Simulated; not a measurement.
# NH3, r2SCAN: a self-consistent calculation at fixed positions

Program: an electronic-structure code (development build), plane waves with its own PAW datasets. The system is an isolated atom, molecule or cluster in a periodic box.

## Input

Lengths are in Å, energies in eV and positions fractional. Keys for the starting density, mixing and convergence are left out.

```yaml
crystal:
  lattice:
    - [8.274262, 0.0, 0.0]
    - [0.0, 8.654036, 0.0]
    - [0.0, 0.0, 7.883342]
  atoms:
    - { symbol: "N", position: [0.504501514, 0.500729652, 0.447521811] }
    - { symbol: H, position: [0.433829543, 0.407667334, 0.451565474] }
    - { symbol: H, position: [0.573621472, 0.499724607, 0.552478189] }
    - { symbol: H, position: [0.426378528, 0.592332666, 0.460441627] }
kpoints:
  mp_grid: { grid: [1, 1, 1], shift: [0.0, 0.0, 0.0] }
magnetization:
  spin_polarized: false
scf:
  occupations: { method: fermi_dirac }
  lower_state_search: "off"
hamiltonian:
  pseudopotentials: { kind: paw }
  xc: r2scan
basis:
  ecutwfc: 500
```

## Result

- Free energy: -433.6424 eV per cell, -108.4106 eV per atom (its zero depends on the PAW datasets)
- Energy extrapolated to zero smearing: -433.6424 eV per cell
- Valence electrons: 8
- k-points at the start of the run: 1
- Spin: not polarised

Electrons near each atom are the smooth valence density's integral over a sphere (radii in Å: N 1.02, H 0.66). The spheres may overlap, only waves up to 11 Å⁻¹ are summed, and the values aren't ionic charges.

| Atom | Electrons |
|---|---|
| N 1 | 5.48 |
| H 2 | 1.01 |
| H 3 | 0.99 |
| H 4 | 0.95 |

Long-wave Fourier components of the smooth valence density, as its integral over the cell times exp(-iG·r), in electrons:

| h k l | d, Å | Re | Im |
|---|---|---|---|
| 0 1 0 | 8.654 | -7.35 | 0.03 |
| 1 0 0 | 8.274 | -7.32 | -0.13 |
| 0 0 1 | 7.883 | -7.06 | -1.90 |
| 1 1 0 | 5.981 | 6.75 | 0.02 |
| 1 -1 0 | 5.981 | 6.72 | 0.06 |
| 0 1 1 | 5.828 | 6.48 | 1.71 |
| 0 1 -1 | 5.828 | 6.49 | -1.76 |
| 1 0 1 | 5.708 | 6.32 | 1.91 |
| 1 0 -1 | 5.708 | 6.59 | -1.62 |
| 1 1 1 | 4.765 | -5.85 | -1.65 |
| 1 1 -1 | 4.765 | -6.09 | 1.58 |
| 1 -1 1 | 4.765 | -5.83 | -1.70 |
| 1 -1 -1 | 4.765 | -6.05 | 1.55 |
| 0 2 0 | 4.327 | 5.74 | -0.04 |

This state isn't known to be the ground state.
